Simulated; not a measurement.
# H2O4In2, a composed functional: a self-consistent calculation at fixed positions

Program: an electronic-structure code (development build), plane waves with its own PAW datasets. The cell is a known structure type with other elements put in, at an estimated volume, with no exact symmetry. It was generated, and needn't be a real material.

## Input

Lengths are in Å, energies in eV and positions fractional. Keys for the starting density, mixing and convergence are left out.

```yaml
crystal:
  lattice:
    - [5.28576734, 0.05845888, -0.00468456]
    - [0.0506796, 4.47743531, 0.01241428]
    - [-0.00291268, 0.00890289, 3.26079023]
  atoms:
    - { symbol: H, position: [0.499549, 0.206202, 0.040686] }
    - { symbol: H, position: [0.028008, 0.753272, 0.489798] }
    - { symbol: O, position: [0.599797, 0.013406, 0.023487] }
    - { symbol: O, position: [0.120904, 0.984318, 0.478939] }
    - { symbol: O, position: [0.35797, 0.475808, 0.996208] }
    - { symbol: O, position: [0.877063, 0.505668, 0.533027] }
    - { symbol: In, position: [0.006675, 0.28266, 0.021649] }
    - { symbol: In, position: [0.495717, 0.756001, 0.521456] }
kpoints:
  mp_grid: { grid: [4, 4, 6], shift: [0.0, 0.0, 0.0] }
magnetization:
  spin_polarized: false
scf:
  occupations: { method: fermi_dirac }
  lower_state_search: "off"
hamiltonian:
  pseudopotentials: { kind: paw }
  xc:
    exchange: { pbe: { weight: 1.0, kappa: 1.215, mu: 0.1065 } }
    correlation: lda
basis:
  ecutwfc: 420
```

## Result

- Free energy: -13413.4763 eV per cell, -1676.6845 eV per atom (its zero depends on the PAW datasets)
- Energy extrapolated to zero smearing: -13413.4763 eV per cell
- Valence electrons: 52
- k-points at the start of the run: 52
- Spin: not polarised

Electrons near each atom are the smooth valence density's integral over a sphere (radii in Å: H 0.66, O 0.95, In 1.40). The spheres may overlap, only waves up to 11 Å⁻¹ are summed, and the values aren't ionic charges.

| Atom | Electrons |
|---|---|
| H 1 | 1.04 |
| H 2 | 0.78 |
| O 3 | 5.92 |
| O 4 | 5.80 |
| O 5 | 5.76 |
| O 6 | 5.79 |
| In 7 | 11.89 |
| In 8 | 11.71 |

Long-wave Fourier components of the smooth valence density, as the integral over the cell of the density times exp(-iG·r), in electrons:

| h k l | d, Å | Re | Im |
|---|---|---|---|
| 1 0 0 | 5.285 | 0.00 | -1.91 |
| 0 1 0 | 4.476 | -1.43 | -0.33 |
| 1 1 0 | 3.454 | -3.14 | -14.2 |
| 1 -1 0 | 3.379 | -2.87 | 13.9 |
| 0 0 1 | 3.261 | 0.09 | -0.41 |
| 1 0 -1 | 2.777 | 1.31 | 0.21 |
| 1 0 1 | 2.773 | 0.15 | -2.04 |
| 0 1 1 | 2.643 | -3.40 | -17.5 |
| 2 0 0 | 2.642 | 15.0 | -0.20 |
| 0 1 -1 | 2.629 | 0.35 | -13.6 |
| 1 1 1 | 2.375 | -2.09 | 10.3 |
| 1 1 -1 | 2.368 | -3.35 | 10.9 |
| 1 -1 -1 | 2.353 | -1.24 | 9.99 |
| 1 -1 1 | 2.340 | -0.65 | 9.57 |

This state isn't known to be the ground state.
